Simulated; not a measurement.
# Zr2Se2, CAM-B3LYP: a self-consistent calculation at fixed positions

Program: an electronic-structure code (development build), plane waves with its own PAW datasets. The cell is a known structure type with other elements put in, then strained and with its atoms displaced. It was generated, and needn't be a real material.

## Input

Lengths are in Å, energies in eV and positions fractional. Keys for the starting density, mixing and convergence are left out.

```yaml
crystal:
  lattice:
    - [3.59231, -0.005252, 0.113784]
    - [-0.005252, 3.517584, -0.122639]
    - [0.202248, -0.217986, 6.599996]
  atoms:
    - { symbol: Zr, position: [0.941223, 0.43941, 0.232173] }
    - { symbol: Zr, position: [0.492407, 0.967714, 0.812441] }
    - { symbol: Se, position: [0.984496, 0.477171, 0.661068] }
    - { symbol: Se, position: [0.475327, 0.021376, 0.321764] }
kpoints:
  mp_grid: { grid: [3, 3, 2], shift: [0, 0, 0] }
magnetization:
  spin_polarized: false
scf:
  occupations: { method: methfessel_paxton, width: 0.031 }
hamiltonian:
  pseudopotentials: { kind: paw }
  xc: cam_b3lyp
basis:
  ecutwfc: 420
```

## Result

The hybrid ran on the mesh above. Its free energy and density were then corrected to a 5×5×3 mesh, by adding the change that a BLYP run showed between the two meshes.

- Free energy: -19364.7852 eV per cell, -4841.1963 eV per atom (its zero depends on the PAW datasets)
- Valence electrons: 56
- k-points at the start of the run: 10
- Spin: not polarised

Electrons near each atom are the smooth valence density's integral over a sphere (radii in Å: Zr 1.40, Se 1.40). The spheres may overlap, only waves up to 11 Å⁻¹ are summed, and the values aren't ionic charges.

| Atom | Electrons |
|---|---|
| Zr 1 | 10.18 |
| Zr 2 | 9.90 |
| Se 3 | 15.39 |
| Se 4 | 15.58 |

Long-wave Fourier components of the smooth valence density, as its integral over the cell times exp(-iG·r), in electrons:

| h k l | d, Å | Re | Im |
|---|---|---|---|
| 0 0 1 | 6.579 | -9.03 | -1.47 |
| 1 0 0 | 3.587 | -0.29 | 1.59 |
| 0 1 0 | 3.512 | 0.28 | -4.57 |
| 0 0 2 | 3.289 | -23.1 | 1.84 |
| 1 0 1 | 3.235 | -2.83 | 8.44 |
| 0 1 -1 | 3.189 | 6.29 | 10.0 |
| 1 0 -1 | 3.070 | -2.73 | -7.85 |
| 0 1 1 | 3.014 | -0.72 | -6.63 |
| 1 1 0 | 2.510 | -26.6 | -6.72 |
| 1 -1 0 | 2.509 | -27.8 | -1.54 |
| 1 0 2 | 2.503 | 3.32 | -21.3 |
| 0 1 -2 | 2.486 | 0.40 | -17.6 |
| 1 -1 1 | 2.420 | 3.52 | 1.75 |
| 1 0 -2 | 2.353 | -1.53 | 18.2 |

This state isn't known to be the ground state.
